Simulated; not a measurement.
# SnCoS4Cu2, r2SCAN: a self-consistent calculation at fixed positions

Program: an electronic-structure code (development build), plane waves with its own PAW datasets. The cell is strained, with displaced atoms. It was generated, and needn't be a real material.

## Input

Lengths are in Å, energies in eV and positions fractional. Keys for the starting density, mixing and convergence are left out.

```yaml
crystal:
  lattice:
    - [-0.029376, 5.208414, -0.000516]
    - [5.32511, -0.029376, -0.011591]
    - [2.659455, 2.590035, -5.399204]
  atoms:
    - { symbol: Sn, position: [0.503859, 0.491662, 0.970047] }
    - { symbol: Co, position: [0.008933, 0.001667, 0.991357] }
    - { symbol: S, position: [0.373164, 0.355344, 0.746592] }
    - { symbol: S, position: [0.607944, 0.084918, 0.315345] }
    - { symbol: S, position: [0.871001, 0.911458, 0.698854] }
    - { symbol: S, position: [0.119174, 0.611394, 0.26561] }
    - { symbol: Cu, position: [0.804503, 0.246103, 0.476886] }
    - { symbol: Cu, position: [0.233306, 0.737913, 0.51738] }
kpoints:
  mp_grid: { grid: [4, 4, 4], shift: [0.0, 0.0, 0.0] }
magnetization:
  spin_polarized: true
scf:
  occupations: { method: fermi_dirac, width: 0.0689 }
hamiltonian:
  pseudopotentials: { kind: paw }
  xc: r2scan
basis:
  ecutwfc: 500
```

## Result

- Free energy: -28057.5916 eV per cell, -3507.1990 eV per atom (its zero depends on the PAW datasets)
- Energy extrapolated to zero smearing: -28057.5893 eV per cell
- Valence electrons: 93
- k-points at the start of the run: 36
- Spin: collinear
- Total spin moment of the cell: about 3.0 μB

Electrons near each atom are the smooth valence density's integral over a sphere (radii in Å: Sn 1.40, Co 1.39, S 1.32, Cu 1.40). The spheres may overlap, only waves up to 11 Å⁻¹ are summed, and the values aren't ionic charges. The spin moments are the program's own, from other spheres that don't overlap.

| Atom | Electrons | Spin moment, μB |
|---|---|---|
| Sn 1 | 12.45 | 0.00 |
| Co 2 | 16.33 | 2.29 |
| S 3 | 5.69 | 0.05 |
| S 4 | 5.51 | 0.07 |
| S 5 | 5.85 | 0.04 |
| S 6 | 5.60 | 0.06 |
| Cu 7 | 19.56 | 0.07 |
| Cu 8 | 18.92 | 0.08 |

Long-wave Fourier components of the smooth valence density, as the integral over the cell of the density times exp(-iG·r), in electrons:

| h k l | d, Å | Re | Im |
|---|---|---|---|
| 0 0 1 | 5.393 | -11.9 | 2.44 |
| 0 1 1 | 4.783 | 0.56 | -1.50 |
| 0 1 0 | 4.766 | 4.58 | -1.29 |
| 1 0 1 | 4.691 | 0.75 | -3.38 |
| 1 0 0 | 4.690 | 11.1 | -1.66 |
| 1 -1 0 | 3.744 | -7.60 | 5.06 |
| 1 1 1 | 3.703 | -8.47 | 2.37 |
| 1 -1 -1 | 3.080 | 48.3 | -19.6 |
| 1 -1 1 | 3.071 | 50.5 | 6.72 |
| 1 1 2 | 3.057 | 49.7 | -7.62 |
| 1 1 0 | 3.048 | 48.1 | 8.04 |
| 0 1 2 | 2.986 | 13.4 | -1.35 |
| 0 1 -1 | 2.974 | 6.35 | -0.08 |
| 1 0 2 | 2.959 | 4.17 | -3.24 |

This state isn't known to be the ground state.
